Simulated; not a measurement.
# Mn3ZnN, a composed functional: a self-consistent calculation at fixed positions

Program: an electronic-structure code (development build), plane waves with its own PAW datasets. The cell is strained, with displaced atoms. It was generated, and needn't be a real material.

## Input

Lengths are in Å, energies in eV and positions fractional. Keys for the starting density, mixing and convergence are left out.

```yaml
crystal:
  lattice:
    - [3.998467, 0.014782, 0.005002]
    - [0.014782, 3.931976, -0.012333]
    - [0.005002, -0.012333, 3.953049]
  atoms:
    - { symbol: Mn, position: [0.970777, 0.505788, 0.496882] }
    - { symbol: Mn, position: [0.487294, 0.973133, 0.489219] }
    - { symbol: Mn, position: [0.483533, 0.524621, 0.007352] }
    - { symbol: Zn, position: [0.002267, 0.002132, 0.005533] }
    - { symbol: "N", position: [0.51634, 0.526131, 0.519024] }
kpoints:
  mp_grid: { grid: [3, 3, 3], shift: [0, 0, 0] }
magnetization:
  spin_polarized: false
scf:
  occupations: { method: gaussian, width: 0.1266 }
hamiltonian:
  pseudopotentials: { kind: paw }
  xc: { preset: r2scan0, exx: 0.053 }
basis:
  ecutwfc: 500
```

## Result

The hybrid ran on the mesh above. Its free energy and density were then corrected to a 5×5×5 mesh, by adding the change that an r2SCAN run showed between the two meshes.

- Free energy: -15417.4155 eV per cell, -3083.4831 eV per atom (its zero depends on the PAW datasets)
- Valence electrons: 62
- k-points at the start of the run: 14
- Spin: not polarised

Electrons near each atom are the smooth valence density's integral over a sphere (radii in Å: Mn 1.40, Zn 1.40, N 1.02). The spheres may overlap, only waves up to 11 Å⁻¹ are summed, and the values aren't ionic charges.

| Atom | Electrons |
|---|---|
| Mn 1 | 14.84 |
| Mn 2 | 15.00 |
| Mn 3 | 14.80 |
| Zn 4 | 11.28 |
| N 5 | 5.21 |

Long-wave Fourier components of the smooth valence density, as its integral over the cell times exp(-iG·r), in electrons:

| h k l | d, Å | Re | Im |
|---|---|---|---|
| 1 0 0 | 3.998 | -6.34 | 0.28 |
| 0 0 1 | 3.953 | -6.18 | -1.48 |
| 0 1 0 | 3.932 | -6.18 | 4.84 |
| 1 0 1 | 2.815 | 1.31 | -2.26 |
| 1 1 0 | 2.814 | 1.59 | -5.59 |
| 1 0 -1 | 2.808 | 1.53 | -2.82 |
| 0 1 -1 | 2.796 | 1.37 | -0.48 |
| 1 -1 0 | 2.793 | 1.22 | 1.45 |
| 0 1 1 | 2.779 | 1.62 | -1.83 |
| 1 1 -1 | 2.295 | 29.8 | 3.03 |
| 1 1 1 | 2.289 | 29.5 | 3.79 |
| 1 -1 1 | 2.288 | 29.5 | 3.51 |
| 1 -1 -1 | 2.274 | 29.2 | 2.66 |
| 2 0 0 | 1.999 | 30.1 | 4.84 |

This state isn't known to be the ground state.
